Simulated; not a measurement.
# BaTiO3, HSE06: a self-consistent calculation at fixed positions

Program: an electronic-structure code (development build), plane waves with its own PAW datasets. The cell matches entry 9014743 of the Crystallography Open Database, at 1.015 times its volume per atom.

## Input

Lengths are in Å, energies in eV and positions fractional. Keys for the starting density, mixing and convergence are left out.

```yaml
crystal:
  lattice:
    - [4.02334291, 0.0, 0.0]
    - [0.01130548, 4.02332281, 0.0]
    - [0.01130548, 0.01127533, 4.02331276]
  atoms:
    - { symbol: Ba, position: [0.0, 0.0, 0.0] }
    - { symbol: Ti, position: [0.4872, 0.4872, 0.4872], spin: 1.0 }
    - { symbol: O, position: [0.5109, 0.5109, 0.0193] }
    - { symbol: O, position: [0.0193, 0.5109, 0.5109] }
    - { symbol: O, position: [0.5109, 0.0193, 0.5109] }
kpoints:
  mp_grid: { grid: [3, 3, 3], shift: [0, 0, 0] }
magnetization:
  spin_polarized: true
scf:
  occupations: { method: methfessel_paxton, width: 0.1762 }
hamiltonian:
  pseudopotentials: { kind: paw }
  xc: hse06
basis:
  ecutwfc: 420
```

## Result

The hybrid ran on the mesh above. Its free energy and density were then corrected to a 5×5×5 mesh, by adding the change that a PBE run showed between the two meshes.

- Free energy: -10163.5007 eV per cell, -2032.7001 eV per atom (its zero depends on the PAW datasets)
- Valence electrons: 40
- k-points at the start of the run: 6
- Spin: collinear, with every site's spin moment under 0.01 μB

Electrons near each atom are the smooth valence density's integral over a sphere (radii in Å: Ba 1.40, Ti 1.40, O 0.95). The spheres may overlap, only waves up to 11 Å⁻¹ are summed, and the values aren't ionic charges.

| Atom | Electrons |
|---|---|
| Ba 1 | 7.43 |
| Ti 2 | 11.75 |
| O 3 | 5.75 |
| O 4 | 5.75 |
| O 5 | 5.75 |

Long-wave Fourier components of the smooth valence density, as its integral over the cell times exp(-iG·r), in electrons:

| h k l | d, Å | Re | Im |
|---|---|---|---|
| 0 0 1 | 4.023 | -8.48 | -0.63 |
| 0 1 0 | 4.023 | -8.48 | -0.63 |
| 1 0 0 | 4.023 | -8.48 | -0.63 |
| 0 1 1 | 2.849 | 5.53 | 2.20 |
| 1 0 1 | 2.849 | 5.53 | 2.20 |
| 1 1 0 | 2.849 | 5.53 | 2.20 |
| 0 1 -1 | 2.841 | 5.48 | 0.00 |
| 1 -1 0 | 2.841 | 5.48 | 0.00 |
| 1 0 -1 | 2.841 | 5.48 | 0.00 |
| 1 1 1 | 2.329 | 7.03 | -4.25 |
| 1 -1 1 | 2.321 | 7.16 | -1.42 |
| 1 1 -1 | 2.321 | 7.16 | -1.42 |
| 1 -1 -1 | 2.321 | 7.16 | 1.42 |
| 0 0 2 | 2.012 | 14.7 | -0.84 |

This state isn't known to be the ground state. A hybrid can settle in a wrong state on a partly filled d or f shell, so these values are doubtful.
